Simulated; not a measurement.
# Te4In2Ag2, PBEsol: a self-consistent calculation at fixed positions

Program: an electronic-structure code (development build), plane waves with its own PAW datasets. The cell matches entry 1509413 of the Crystallography Open Database, at 1.034 times its volume per atom.

## Input

Lengths are in Å, energies in eV and positions fractional. Keys for the starting density, mixing and convergence are left out.

```yaml
crystal:
  lattice:
    - [-3.23869404, 3.23869404, 6.34998393]
    - [3.23869404, -3.23869404, 6.34998393]
    - [3.23869404, 3.23869404, -6.34998393]
  atoms:
    - { symbol: Te, position: [0.375, 0.375, 0.5] }
    - { symbol: Te, position: [0.625, 0.125, 0.0] }
    - { symbol: Te, position: [0.875, 0.875, 0.5] }
    - { symbol: Te, position: [0.125, 0.625, 0.0] }
    - { symbol: In, position: [0.5, 0.5, 0.0] }
    - { symbol: In, position: [0.25, 0.75, 0.5] }
    - { symbol: Ag, position: [0.0, 0.0, 0.0] }
    - { symbol: Ag, position: [0.75, 0.25, 0.5] }
kpoints:
  mp_grid: { grid: [3, 3, 4], shift: [0.0, 0.0, 0.0] }
magnetization:
  spin_polarized: false
scf:
  occupations: { method: fermi_dirac }
  lower_state_search: "off"
hamiltonian:
  pseudopotentials: { kind: paw }
  xc: pbesol
basis:
  ecutwfc: 420
```

## Result

- Free energy: -53703.0679 eV per cell, -6712.8835 eV per atom (its zero depends on the PAW datasets)
- Energy extrapolated to zero smearing: -53703.0608 eV per cell
- Valence electrons: 128
- k-points at the start of the run: 14
- Spin: not polarised

Electrons near each atom are the smooth valence density's integral over a sphere (radii in Å: Te 1.40, In 1.40, Ag 1.40). The spheres may overlap, only waves up to 11 Å⁻¹ are summed, and the values aren't ionic charges.

| Atom | Electrons |
|---|---|
| Te 1 | 14.16 |
| Te 2 | 14.16 |
| Te 3 | 14.16 |
| Te 4 | 14.16 |
| In 5 | 11.48 |
| In 6 | 11.48 |
| Ag 7 | 18.05 |
| Ag 8 | 18.05 |

Long-wave Fourier components of the smooth valence density, as its integral over the cell times exp(-iG·r), in electrons:

| h k l | d, Å | Re | Im |
|---|---|---|---|
| 0 1 0 | 5.770 | 5.99 | -5.99 |
| 0 1 -1 | 5.770 | 5.99 | 5.99 |
| 1 0 0 | 5.770 | 5.99 | 5.99 |
| 1 0 -1 | 5.770 | 5.99 | -5.99 |
| 0 2 -1 | 3.715 | 46.4 | -44.2 |
| 1 1 0 | 3.715 | 46.4 | 44.2 |
| 1 1 -2 | 3.715 | 46.4 | 44.2 |
| 2 0 -1 | 3.715 | 46.4 | -44.2 |
| 1 2 -2 | 3.544 | 5.55 | -5.55 |
| 1 2 -1 | 3.544 | 5.55 | 5.55 |
| 2 1 -2 | 3.544 | 5.55 | 5.55 |
| 2 1 -1 | 3.544 | 5.55 | -5.55 |
| 1 -1 1 | 3.239 | 2.62 | 0.00 |
| 1 -1 -1 | 3.239 | 2.62 | 0.00 |

This state isn't known to be the ground state.
